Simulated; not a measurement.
# K4Yb2, PBE with spin-orbit coupling: a self-consistent calculation at fixed positions

Program: an electronic-structure code (development build), plane waves with its own PAW datasets. The cell is a known structure type with other elements put in, at an estimated volume. It was generated, and needn't be a real material.

## Input

Lengths are in Å, energies in eV and positions fractional. Keys for the starting density, mixing and convergence are left out.

```yaml
crystal:
  lattice:
    - [0.0, 4.61184928, 4.61184928]
    - [4.61184928, 0.0, 4.61184928]
    - [4.61184928, 4.61184928, 0.0]
  atoms:
    - { symbol: K, position: [0.625, 0.625, 0.625] }
    - { symbol: K, position: [0.125, 0.625, 0.625] }
    - { symbol: K, position: [0.625, 0.625, 0.125] }
    - { symbol: K, position: [0.625, 0.125, 0.625] }
    - { symbol: Yb, position: [0.0, 0.0, 0.0], spin: 1, spin_axis: [0.0, 0.70711, 0.70711] }
    - { symbol: Yb, position: [0.25, 0.25, 0.25], spin: 1, spin_axis: [0.0, 0.70711, 0.70711] }
kpoints:
  mp_grid: { grid: [4, 4, 4], shift: [0.0, 0.0, 0.0] }
magnetization:
  noncollinear: true
  spin_orbit: true
scf:
  occupations: { method: fermi_dirac }
hamiltonian:
  pseudopotentials: { kind: paw_fr }
  xc: pbe
basis:
  ecutwfc: 420
```

## Result

- Free energy: -33768.3712 eV per cell, -5628.0619 eV per atom (its zero depends on the PAW datasets)
- Energy extrapolated to zero smearing: -33768.1730 eV per cell
- Valence electrons: 84
- k-points at the start of the run: 18
- Spin: spinor wavefunctions, with every site's spin moment under 0.01 μB

Electrons near each atom are the smooth valence density's integral over a sphere (radii in Å: K 1.40, Yb 1.40). The spheres may overlap, only waves up to 11 Å⁻¹ are summed, and the values aren't ionic charges.

| Atom | Electrons |
|---|---|
| K 1 | 7.96 |
| K 2 | 7.96 |
| K 3 | 7.96 |
| K 4 | 7.96 |
| Yb 5 | 21.96 |
| Yb 6 | 21.96 |

Long-wave Fourier components of the smooth valence density, as its integral over the cell times exp(-iG·r), in electrons:

| h k l | d, Å | Re | Im |
|---|---|---|---|
| 0 0 1 | 5.325 | 10.7 | -10.7 |
| 0 1 0 | 5.325 | 10.7 | -10.7 |
| 1 0 0 | 5.325 | 10.7 | -10.7 |
| 1 1 1 | 5.325 | 10.7 | 10.7 |
| 0 1 -1 | 3.261 | 34.2 | 0.00 |
| 1 0 -1 | 3.261 | 34.2 | 0.00 |
| 1 1 2 | 3.261 | 34.2 | 0.00 |
| 1 2 1 | 3.261 | 34.2 | 0.00 |
| 1 -1 0 | 3.261 | 34.2 | 0.00 |
| 2 1 1 | 3.261 | 34.2 | 0.00 |
| 0 1 2 | 2.781 | 22.3 | 22.3 |
| 0 2 1 | 2.781 | 22.3 | 22.3 |
| 1 0 2 | 2.781 | 22.3 | 22.3 |
| 1 1 -1 | 2.781 | 22.3 | -22.3 |

This state isn't known to be the ground state.
